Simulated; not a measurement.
# OsLuBa2O6, PBE: a self-consistent calculation at fixed positions

Program: an electronic-structure code (development build), plane waves with its own PAW datasets. The cell is a known structure type with other elements put in, at an estimated volume. It was generated, and needn't be a real material.

## Input

Lengths are in Å, energies in eV and positions fractional. Keys for the starting density, mixing and convergence are left out.

```yaml
crystal:
  lattice:
    - [0.0, 4.13671061, 4.13671061]
    - [4.13671061, 0.0, 4.13671061]
    - [4.13671061, 4.13671061, 0.0]
  atoms:
    - { symbol: Os, position: [0.0, 0.0, 0.0], spin: 3.0 }
    - { symbol: Lu, position: [0.5, 0.5, 0.5] }
    - { symbol: Ba, position: [0.25, 0.25, 0.25] }
    - { symbol: Ba, position: [0.75, 0.75, 0.75] }
    - { symbol: O, position: [0.76591176, 0.23408824, 0.23408824] }
    - { symbol: O, position: [0.23408824, 0.76591176, 0.76591176] }
    - { symbol: O, position: [0.23408824, 0.76591176, 0.23408824] }
    - { symbol: O, position: [0.76591176, 0.23408824, 0.76591176] }
    - { symbol: O, position: [0.23408824, 0.23408824, 0.76591176] }
    - { symbol: O, position: [0.76591176, 0.76591176, 0.23408824] }
kpoints:
  mp_grid: { grid: [4, 4, 4], shift: [0.0, 0.0, 0.0] }
magnetization:
  spin_polarized: true
scf:
  occupations: { method: fermi_dirac, width: 0.0336 }
hamiltonian:
  pseudopotentials: { kind: paw }
  xc: pbe
basis:
  ecutwfc: 420
```

## Result

- Free energy: -41430.4260 eV per cell, -4143.0426 eV per atom (its zero depends on the PAW datasets)
- Energy extrapolated to zero smearing: -41430.4222 eV per cell
- Valence electrons: 97
- k-points at the start of the run: 8
- Spin: collinear
- Total spin moment of the cell: about 2.7 μB

Electrons near each atom are the smooth valence density's integral over a sphere (radii in Å: Os 1.40, Lu 1.40, Ba 1.40, O 0.95). The spheres may overlap, only waves up to 11 Å⁻¹ are summed, and the values aren't ionic charges. The spin moments are the program's own, from other spheres that don't overlap.

| Atom | Electrons | Spin moment, μB |
|---|---|---|
| Os 1 | 15.75 | 1.15 |
| Lu 2 | 23.23 | 0.02 |
| Ba 3 | 7.39 | 0.02 |
| Ba 4 | 7.39 | 0.02 |
| O 5 | 5.74 | 0.10 |
| O 6 | 5.74 | 0.10 |
| O 7 | 5.74 | 0.10 |
| O 8 | 5.74 | 0.10 |
| O 9 | 5.74 | 0.10 |
| O 10 | 5.74 | 0.10 |

Long-wave Fourier components of the smooth valence density, as its integral over the cell times exp(-iG·r), in electrons:

| h k l | d, Å | Re | Im |
|---|---|---|---|
| 0 0 1 | 4.777 | -5.44 | 0.00 |
| 0 1 0 | 4.777 | -5.44 | 0.00 |
| 1 0 0 | 4.777 | -5.44 | 0.00 |
| 1 1 1 | 4.777 | -5.44 | 0.00 |
| 0 1 1 | 4.137 | 31.2 | 0.00 |
| 1 0 1 | 4.137 | 31.2 | 0.00 |
| 1 1 0 | 4.137 | 31.2 | 0.00 |
| 0 1 -1 | 2.925 | 23.6 | 0.00 |
| 1 0 -1 | 2.925 | 23.6 | 0.00 |
| 1 1 2 | 2.925 | 23.6 | 0.00 |
| 1 2 1 | 2.925 | 23.6 | 0.00 |
| 1 -1 0 | 2.925 | 23.6 | 0.00 |
| 2 1 1 | 2.925 | 23.6 | 0.00 |
| 0 1 2 | 2.494 | -8.83 | 0.00 |

This state isn't known to be the ground state.
